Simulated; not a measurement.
# Sc2O2Br2, a composed functional: a self-consistent calculation at fixed positions

Program: an electronic-structure code (development build), plane waves with its own PAW datasets. The cell is a known structure type with other elements put in, then strained and with its atoms displaced. It was generated, and needn't be a real material.

## Input

Lengths are in Å, energies in eV and positions fractional. Keys for the starting density, mixing and convergence are left out.

```yaml
crystal:
  lattice:
    - [3.905986, -0.019424, -0.01809]
    - [-0.017885, 3.627211, 0.007401]
    - [-0.040742, 0.018103, 8.790286]
  atoms:
    - { symbol: Sc, position: [0.236523, 0.74259, 0.11207] }
    - { symbol: Sc, position: [0.768359, 0.259959, 0.888114] }
    - { symbol: O, position: [0.270267, 0.243432, 0.937527] }
    - { symbol: O, position: [0.759485, 0.74711, 0.049604] }
    - { symbol: Br, position: [0.249483, 0.238411, 0.329186] }
    - { symbol: Br, position: [0.725522, 0.723206, 0.671385] }
kpoints:
  mp_grid: { grid: [5, 5, 2], shift: [0.0, 0.0, 0.0] }
magnetization:
  spin_polarized: false
scf:
  occupations: { method: fermi_dirac }
  lower_state_search: "off"
hamiltonian:
  pseudopotentials: { kind: paw }
  xc: { exchange: r2scan, correlation: pbe }
basis:
  ecutwfc: 500
```

## Result

- Free energy: -11016.0158 eV per cell, -1836.0026 eV per atom (its zero depends on the PAW datasets)
- Energy extrapolated to zero smearing: -11016.0158 eV per cell
- Valence electrons: 48
- k-points at the start of the run: 26
- Spin: not polarised

Electrons near each atom are the smooth valence density's integral over a sphere (radii in Å: Sc 1.40, O 0.95, Br 1.40). The spheres may overlap, only waves up to 11 Å⁻¹ are summed, and the values aren't ionic charges.

| Atom | Electrons |
|---|---|
| Sc 1 | 9.76 |
| Sc 2 | 9.84 |
| O 3 | 5.78 |
| O 4 | 5.79 |
| Br 5 | 6.17 |
| Br 6 | 6.19 |

Long-wave Fourier components of the smooth valence density, as the integral over the cell of the density times exp(-iG·r), in electrons:

| h k l | d, Å | Re | Im |
|---|---|---|---|
| 0 0 1 | 8.790 | 20.2 | 0.48 |
| 0 0 2 | 4.395 | 5.56 | 0.68 |
| 1 0 0 | 3.906 | 0.53 | -0.03 |
| 0 1 0 | 3.627 | -1.05 | -0.04 |
| 1 0 -1 | 3.582 | 13.3 | 0.91 |
| 1 0 1 | 3.557 | -11.2 | -0.55 |
| 0 1 1 | 3.358 | 5.66 | -0.58 |
| 0 1 -1 | 3.348 | -6.28 | 0.88 |
| 1 0 -2 | 2.933 | 2.03 | 0.56 |
| 0 0 3 | 2.930 | 3.63 | 0.54 |
| 1 0 2 | 2.906 | -1.52 | 0.46 |
| 0 1 2 | 2.803 | 21.5 | 1.03 |
| 0 1 -2 | 2.792 | -21.2 | -0.12 |
| 1 -1 0 | 2.671 | 1.58 | -1.18 |

This state isn't known to be the ground state.
